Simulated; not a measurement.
# TiO2Fe, PBE: a self-consistent calculation at fixed positions

Program: an electronic-structure code (development build), plane waves with its own PAW datasets. The cell is a known structure type with other elements put in, at an estimated volume. It was generated, and needn't be a real material.

## Input

Lengths are in Å, energies in eV and positions fractional. Keys for the starting density, mixing and convergence are left out.

```yaml
crystal:
  lattice:
    - [0.0, -1.4835244, 2.46650576]
    - [0.69875529, -1.30864991, -2.46650576]
    - [5.22927122, 1.30864991, 2.46650576]
  atoms:
    - { symbol: Ti, position: [0.5, 0.5, 0.5], spin: 1, spin_axis: [1.0, 0.0, 0.0] }
    - { symbol: O, position: [0.88, 0.12, 0.36] }
    - { symbol: O, position: [0.12, 0.88, 0.64] }
    - { symbol: Fe, position: [0.0, 0.0, 0.0], spin: 4, spin_axis: [1.0, 0.0, 0.0] }
kpoints:
  mp_grid: { grid: [7, 7, 3], shift: [0.5, 0.5, 0.0] }
magnetization:
  noncollinear: true
  spin_orbit: false
  spin_spiral: { q: [0.0, 0.0, 0.5] }
scf:
  occupations: { method: gaussian, width: 0.0362 }
hamiltonian:
  pseudopotentials: { kind: paw }
  xc: pbe
basis:
  ecutwfc: 420
```

## Result

- Free energy: -8115.6606 eV per cell, -2028.9152 eV per atom (its zero depends on the PAW datasets)
- Energy extrapolated to zero smearing: -8115.6600 eV per cell
- Valence electrons: 40
- k-points at the start of the run: 44
- Spin: spinor wavefunctions

Electrons near each atom are the smooth valence density's integral over a sphere (radii in Å: Ti 1.40, O 0.95, Fe 1.40). The spheres may overlap, only waves up to 11 Å⁻¹ are summed, and the values aren't ionic charges. The spin moments are the program's own, under a smooth weight round each atom that overlaps its neighbours', so an atom can show some of a neighbour's spin and they needn't add up to the total. Each is in the spiral's frame at its atom.

| Atom | Electrons | Spin moment (x, y, z), μB |
|---|---|---|
| Ti 1 | 13.45 | -0.01, 0.00, 0.00 |
| O 2 | 5.98 | 0.03, -0.06, 0.00 |
| O 3 | 5.98 | 0.03, 0.06, 0.00 |
| Fe 4 | 15.42 | 2.55, 0.00, 0.00 |

Long-wave Fourier components of the smooth valence density, as its integral over the cell times exp(-iG·r), in electrons:

| h k l | d, Å | Re | Im |
|---|---|---|---|
| 0 0 1 | 5.690 | -2.76 | 0.00 |
| 0 0 2 | 2.845 | 16.6 | 0.00 |
| 1 0 0 | 2.466 | 9.46 | 0.00 |
| 0 1 0 | 2.466 | 9.46 | 0.00 |
| 1 -1 1 | 2.466 | 9.46 | 0.00 |
| 1 0 1 | 2.393 | 16.2 | 0.00 |
| 1 -1 0 | 2.393 | 16.2 | 0.00 |
| 0 1 -1 | 2.393 | 16.2 | 0.00 |
| 1 0 -1 | 2.152 | 7.55 | 0.00 |
| 0 1 1 | 2.152 | 7.55 | 0.00 |
| 1 -1 2 | 2.152 | 7.55 | 0.00 |
| 1 0 2 | 2.013 | -1.45 | 0.00 |
| 0 1 -2 | 2.013 | -1.45 | 0.00 |
| 1 -1 -1 | 2.013 | -1.45 | 0.00 |

This state isn't known to be the ground state.
